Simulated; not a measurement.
# Os2Cr5Be, r2SCAN: a self-consistent calculation at fixed positions

Program: an electronic-structure code (development build), plane waves with its own PAW datasets. The cell is a crystal's, with a point defect. It was generated, and needn't be a real material.

## Input

Lengths are in Å, energies in eV and positions fractional. Keys for the starting density, mixing and convergence are left out.

```yaml
crystal:
  lattice:
    - [4.664059, 0.00204, -0.016441]
    - [0.00204, 4.634279, -0.064242]
    - [-0.016441, -0.064242, 4.708817]
  atoms:
    - { symbol: Os, position: [0.99304, 0.996476, 0.998622] }
    - { symbol: Os, position: [0.506366, 0.487077, 0.495815] }
    - { symbol: Cr, position: [0.246686, 0.002401, 0.500179] }
    - { symbol: Cr, position: [0.475892, 0.737862, 0.009117] }
    - { symbol: Cr, position: [0.752374, 0.998981, 0.493509] }
    - { symbol: Cr, position: [0.512971, 0.239699, 0.991857] }
    - { symbol: Be, position: [0.00556, 0.488411, 0.752265] }
    - { symbol: Cr, position: [0.987853, 0.495188, 0.24009] }
kpoints:
  mp_grid: { grid: [4, 4, 4], shift: [0.5, 0.0, 0.0] }
magnetization:
  spin_polarized: false
scf:
  occupations: { method: gaussian, width: 0.0153 }
  lower_state_search: "off"
hamiltonian:
  pseudopotentials: { kind: paw }
  xc: r2scan
basis:
  ecutwfc: 500
```

## Result

- Free energy: -39800.0651 eV per cell, -4975.0081 eV per atom (its zero depends on the PAW datasets)
- Energy extrapolated to zero smearing: -39800.0647 eV per cell
- Valence electrons: 104
- k-points at the start of the run: 32
- Spin: not polarised

Electrons near each atom are the smooth valence density's integral over a sphere (radii in Å: Os 1.40, Cr 1.40, Be 1.31). The spheres may overlap, only waves up to 11 Å⁻¹ are summed, and the values aren't ionic charges.

| Atom | Electrons |
|---|---|
| Os 1 | 15.12 |
| Os 2 | 15.09 |
| Cr 3 | 13.81 |
| Cr 4 | 13.82 |
| Cr 5 | 13.86 |
| Cr 6 | 13.88 |
| Be 7 | 2.08 |
| Cr 8 | 13.70 |

Long-wave Fourier components of the smooth valence density, as its integral over the cell times exp(-iG·r), in electrons:

| h k l | d, Å | Re | Im |
|---|---|---|---|
| 0 0 1 | 4.707 | 0.72 | -11.2 |
| 1 0 0 | 4.664 | -9.88 | 1.08 |
| 0 1 0 | 4.633 | 10.3 | -1.29 |
| 0 1 -1 | 3.348 | -1.57 | -8.19 |
| 1 0 -1 | 3.325 | -0.66 | 8.20 |
| 1 0 1 | 3.302 | 1.48 | -9.38 |
| 1 1 0 | 3.288 | 11.7 | 0.23 |
| 1 -1 0 | 3.286 | 7.43 | -1.29 |
| 0 1 1 | 3.257 | -0.08 | 10.3 |
| 1 1 -1 | 2.727 | 2.92 | -7.58 |
| 1 -1 1 | 2.713 | -2.09 | 9.26 |
| 1 -1 -1 | 2.676 | -3.71 | -6.78 |
| 1 1 1 | 2.665 | -0.05 | 8.19 |
| 0 0 2 | 2.354 | 36.4 | 0.04 |

This state isn't known to be the ground state.
